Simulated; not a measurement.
# Ru2As4, a composed functional: a self-consistent calculation at fixed positions

Program: an electronic-structure code (development build), plane waves with its own PAW datasets. The cell is a known structure type with other elements put in, at an estimated volume. It was generated, and needn't be a real material.

## Input

Lengths are in Å, energies in eV and positions fractional. Keys for the starting density, mixing and convergence are left out.

```yaml
crystal:
  lattice:
    - [5.340296, 0.0, 0.0]
    - [0.0, 6.108553, 0.0]
    - [0.0, 0.0, 2.973059]
  atoms:
    - { symbol: Ru, position: [0.0, 0.0, 0.0], spin: 2.0 }
    - { symbol: Ru, position: [0.5, 0.5, 0.5], spin: 2.0 }
    - { symbol: As, position: [0.1701, 0.3671, 0.0] }
    - { symbol: As, position: [0.8299, 0.6329, 0.0] }
    - { symbol: As, position: [0.6701, 0.1329, 0.5] }
    - { symbol: As, position: [0.3299, 0.8671, 0.5] }
kpoints:
  mp_grid: { grid: [2, 2, 4], shift: [0, 0, 0] }
magnetization:
  spin_polarized: true
scf:
  occupations: { method: fermi_dirac }
hamiltonian:
  pseudopotentials: { kind: paw }
  xc:
    exchange: pbe
    correlation: pbe
    exx: { coeff: 0.31, omega: 0.21 }
basis:
  ecutwfc: 420
```

## Result

The hybrid ran on the mesh above. Its free energy and density were then corrected to a 4×3×6 mesh, by adding the change that a PBE run showed between the two meshes.

- Free energy: -31195.4000 eV per cell, -5199.2333 eV per atom (its zero depends on the PAW datasets)
- Valence electrons: 92
- k-points at the start of the run: 12
- Spin: collinear, with every site's spin moment under 0.01 μB

Electrons near each atom are the smooth valence density's integral over a sphere (radii in Å: Ru 1.40, As 1.40). The spheres may overlap, only waves up to 11 Å⁻¹ are summed, and the values aren't ionic charges.

| Atom | Electrons |
|---|---|
| Ru 1 | 15.60 |
| Ru 2 | 15.60 |
| As 3 | 14.36 |
| As 4 | 14.36 |
| As 5 | 14.36 |
| As 6 | 14.36 |

Long-wave Fourier components of the smooth valence density, as its integral over the cell times exp(-iG·r), in electrons:

| h k l | d, Å | Re | Im |
|---|---|---|---|
| 1 1 0 | 4.021 | 8.78 | 0.00 |
| 1 -1 0 | 4.021 | 8.78 | 0.00 |
| 0 2 0 | 3.054 | 15.5 | 0.00 |
| 0 1 1 | 2.673 | -7.57 | 0.00 |
| 0 1 -1 | 2.673 | -7.57 | 0.00 |
| 2 0 0 | 2.670 | -2.71 | 0.00 |
| 1 2 0 | 2.651 | 31.8 | 0.00 |
| 1 -2 0 | 2.651 | -31.8 | 0.00 |
| 1 0 1 | 2.598 | 34.3 | 0.00 |
| 1 0 -1 | 2.598 | 34.3 | 0.00 |
| 2 1 0 | 2.447 | -21.5 | 0.00 |
| 2 -1 0 | 2.447 | 21.5 | 0.00 |
| 1 1 1 | 2.390 | -22.0 | 0.00 |
| 1 1 -1 | 2.390 | -22.0 | 0.00 |

This state isn't known to be the ground state.
